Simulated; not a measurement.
# Ce2Sb4Al2, PBE: a self-consistent calculation at fixed positions

Program: an electronic-structure code (development build), plane waves with its own PAW datasets. The cell is a known structure type with other elements put in, then strained and with its atoms displaced. It was generated, and needn't be a real material.

## Input

Lengths are in Å, energies in eV and positions fractional. Keys for the starting density, mixing and convergence are left out.

```yaml
crystal:
  lattice:
    - [2.363137, 4.069488, -0.010708]
    - [-2.277853, 4.020249, 0.045551]
    - [-0.153345, 0.054832, 12.714435]
  atoms:
    - { symbol: Ce, position: [0.928163, 0.056881, 0.193821], spin: 1.0 }
    - { symbol: Ce, position: [0.035651, 0.998755, 0.829104], spin: 1.0 }
    - { symbol: Sb, position: [0.229101, 0.371332, 0.985602], spin: 0.0 }
    - { symbol: Sb, position: [0.63323, 0.655392, 0.003621], spin: 0.0 }
    - { symbol: Sb, position: [0.379881, 0.270747, 0.37659], spin: 0.0 }
    - { symbol: Sb, position: [0.652086, 0.666703, 0.633185], spin: 0.0 }
    - { symbol: Al, position: [0.323484, 0.337076, 0.585499], spin: 0.0 }
    - { symbol: Al, position: [0.71873, 0.622827, 0.421703], spin: 0.0 }
kpoints:
  mp_grid: { grid: [5, 5, 2], shift: [0.0, 0.5, 0.5] }
magnetization:
  spin_polarized: true
scf:
  occupations: { method: fermi_dirac, width: 0.0121 }
hamiltonian:
  pseudopotentials: { kind: paw }
  xc: pbe
basis:
  ecutwfc: 420
```

## Result

- Free energy: -40164.0574 eV per cell, -5020.5072 eV per atom (its zero depends on the PAW datasets)
- Energy extrapolated to zero smearing: -40164.0548 eV per cell
- Valence electrons: 90
- k-points at the start of the run: 25
- Spin: collinear
- Total spin moment of the cell: about 3.1 μB

Electrons near each atom are the smooth valence density's integral over a sphere (radii in Å: Ce 1.40, Sb 1.40, Al 1.40). The spheres may overlap, only waves up to 11 Å⁻¹ are summed, and the values aren't ionic charges. The spin moments are the program's own, from other spheres that don't overlap.

| Atom | Electrons | Spin moment, μB |
|---|---|---|
| Ce 1 | 9.27 | 1.26 |
| Ce 2 | 9.33 | 1.14 |
| Sb 3 | 13.42 | -0.01 |
| Sb 4 | 13.39 | 0.00 |
| Sb 5 | 13.26 | 0.01 |
| Sb 6 | 13.22 | 0.01 |
| Al 7 | 2.00 | 0.02 |
| Al 8 | 2.02 | 0.01 |

Long-wave Fourier components of the smooth valence density, as its integral over the cell times exp(-iG·r), in electrons:

| h k l | d, Å | Re | Im |
|---|---|---|---|
| 0 0 1 | 12.711 | 13.3 | 1.04 |
| 0 0 2 | 6.356 | 14.8 | 3.56 |
| 0 0 3 | 4.237 | 25.4 | 3.68 |
| 1 0 0 | 4.062 | -8.27 | 0.25 |
| 1 1 0 | 4.044 | -10.3 | -6.10 |
| 0 1 0 | 3.988 | -8.90 | -2.74 |
| 1 0 -1 | 3.888 | 15.1 | -4.23 |
| 1 1 1 | 3.864 | 15.9 | -4.41 |
| 1 0 1 | 3.850 | 4.04 | -1.95 |
| 1 1 -1 | 3.844 | -10.8 | -4.07 |
| 0 1 1 | 3.833 | -17.1 | -1.57 |
| 0 1 -1 | 3.778 | 12.0 | 5.22 |
| 1 0 -2 | 3.449 | -30.3 | -4.97 |
| 1 1 2 | 3.426 | -33.3 | -4.51 |

This state isn't known to be the ground state. An open f shell has many self-consistent states, and a run often ends in a higher one.
